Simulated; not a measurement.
# Ti2F8, r2SCAN: a self-consistent calculation at fixed positions

Program: an electronic-structure code (development build), plane waves with its own PAW datasets. The cell is a known structure type with other elements put in, at an estimated volume. It was generated, and needn't be a real material.

## Input

Lengths are in Å, energies in eV and positions fractional. Keys for the starting density, mixing and convergence are left out.

```yaml
crystal:
  lattice:
    - [0.0, 7.53374118, 0.0]
    - [3.76687059, 0.0, 0.0]
    - [1.8834348, 1.8834348, -3.68781202]
  atoms:
    - { symbol: Ti, position: [0.0, 0.0, 0.0] }
    - { symbol: Ti, position: [0.5, 0.0, 0.0] }
    - { symbol: F, position: [0.1185, 0.237, 0.526] }
    - { symbol: F, position: [0.6185, 0.237, 0.526] }
    - { symbol: F, position: [0.3815, 0.763, 0.474] }
    - { symbol: F, position: [0.8815, 0.763, 0.474] }
    - { symbol: F, position: [0.25, 0.0, 0.0] }
    - { symbol: F, position: [0.75, 0.0, 0.0] }
    - { symbol: F, position: [0.0, 0.5, 0.0] }
    - { symbol: F, position: [0.5, 0.5, 0.0] }
kpoints:
  mp_grid: { grid: [3, 5, 5], shift: [0.0, 0.0, 0.5] }
magnetization:
  spin_polarized: false
scf:
  occupations: { method: fermi_dirac }
hamiltonian:
  pseudopotentials: { kind: paw }
  xc: r2scan
basis:
  ecutwfc: 500
```

## Result

- Free energy: -11498.8246 eV per cell, -1149.8825 eV per atom (its zero depends on the PAW datasets)
- Energy extrapolated to zero smearing: -11498.8246 eV per cell
- Valence electrons: 80
- k-points at the start of the run: 24
- Spin: not polarised

Electrons near each atom are the smooth valence density's integral over a sphere (radii in Å: Ti 1.40, F 0.96). The spheres may overlap, only waves up to 11 Å⁻¹ are summed, and the values aren't ionic charges.

| Atom | Electrons |
|---|---|
| Ti 1 | 12.89 |
| Ti 2 | 12.89 |
| F 3 | 6.77 |
| F 4 | 6.77 |
| F 5 | 6.77 |
| F 6 | 6.77 |
| F 7 | 6.82 |
| F 8 | 6.82 |
| F 9 | 6.82 |
| F 10 | 6.82 |

Long-wave Fourier components of the smooth valence density, as the integral over the cell of the density times exp(-iG·r), in electrons:

| h k l | d, Å | Re | Im |
|---|---|---|---|
| 0 0 1 | 3.688 | 16.1 | 0.00 |
| 2 0 0 | 3.355 | 17.1 | 0.00 |
| 0 1 0 | 3.355 | 17.1 | 0.00 |
| 0 1 1 | 3.355 | 17.1 | 0.00 |
| 2 0 1 | 3.355 | 17.1 | 0.00 |
| 2 -1 0 | 2.664 | 12.9 | 0.00 |
| 2 1 1 | 2.664 | 12.9 | 0.00 |
| 2 -1 -1 | 2.159 | -24.0 | 0.00 |
| 2 1 0 | 2.159 | -24.0 | 0.00 |
| 2 1 2 | 2.159 | -24.0 | 0.00 |
| 2 -1 1 | 2.159 | -24.0 | 0.00 |
| 2 0 -1 | 2.059 | 5.59 | 0.00 |
| 0 1 2 | 2.059 | 5.59 | 0.00 |
| 0 1 -1 | 2.059 | 5.59 | 0.00 |

This state isn't known to be the ground state.
